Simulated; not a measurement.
# Be4Br4, r2SCAN: a self-consistent calculation at fixed positions

Program: an electronic-structure code (development build), plane waves with its own PAW datasets. The cell is disordered. It was generated, and needn't be a real material.

## Input

Lengths are in Å, energies in eV and positions fractional. Keys for the starting density, mixing and convergence are left out.

```yaml
crystal:
  lattice:
    - [6.345442, 0.111779, -0.095042]
    - [0.968902, 5.422674, 0.405919]
    - [1.490446, -0.73964, 5.216861]
  atoms:
    - { symbol: Be, position: [0.884596, 0.222918, 0.173273] }
    - { symbol: Be, position: [0.09723, 0.477326, 0.808458] }
    - { symbol: Be, position: [0.484546, 0.534078, 0.349037] }
    - { symbol: Be, position: [0.185499, 0.794153, 0.124307] }
    - { symbol: Br, position: [0.615436, 0.571807, 0.807721] }
    - { symbol: Br, position: [0.368026, 0.012793, 0.591145] }
    - { symbol: Br, position: [0.50203, 0.108562, 0.051377] }
    - { symbol: Br, position: [0.907322, 0.939353, 0.620306] }
kpoints:
  mp_grid: { grid: [3, 4, 4], shift: [0.0, 0.0, 0.0] }
magnetization:
  spin_polarized: false
scf:
  occupations: { method: cold, width: 0.1973 }
  lower_state_search: "off"
hamiltonian:
  pseudopotentials: { kind: paw }
  xc: r2scan
basis:
  ecutwfc: 500
```

## Result

- Free energy: -11536.6810 eV per cell, -1442.0851 eV per atom (its zero depends on the PAW datasets)
- Energy extrapolated to zero smearing: -11536.6846 eV per cell
- Valence electrons: 36
- k-points at the start of the run: 26
- Spin: not polarised

Electrons near each atom are the smooth valence density's integral over a sphere (radii in Å: Be 1.31, Br 1.40). The spheres may overlap, only waves up to 11 Å⁻¹ are summed, and the values aren't ionic charges.

| Atom | Electrons |
|---|---|
| Be 1 | 1.09 |
| Be 2 | 1.04 |
| Be 3 | 1.08 |
| Be 4 | 1.10 |
| Br 5 | 6.03 |
| Br 6 | 6.03 |
| Br 7 | 6.03 |
| Br 8 | 6.02 |

Long-wave Fourier components of the smooth valence density, as its integral over the cell times exp(-iG·r), in electrons:

| h k l | d, Å | Re | Im |
|---|---|---|---|
| 1 0 0 | 6.010 | -7.60 | 1.51 |
| 0 1 0 | 5.409 | 7.83 | 0.58 |
| 0 0 1 | 5.282 | -0.22 | 7.99 |
| 1 0 1 | 4.615 | -7.00 | 1.41 |
| 1 1 0 | 4.498 | -0.80 | -0.77 |
| 0 1 -1 | 3.913 | -1.08 | -2.82 |
| 1 1 1 | 3.691 | 1.35 | 1.46 |
| 1 -1 0 | 3.669 | 1.41 | -5.01 |
| 0 1 1 | 3.658 | -7.24 | -2.36 |
| 1 0 -1 | 3.533 | -1.60 | 1.69 |
| 1 -1 1 | 3.355 | -1.74 | 4.43 |
| 1 1 -1 | 3.208 | -3.64 | 0.11 |
| 2 0 0 | 3.005 | 4.38 | 2.28 |
| 2 0 1 | 2.969 | 1.81 | -5.51 |

This state isn't known to be the ground state.
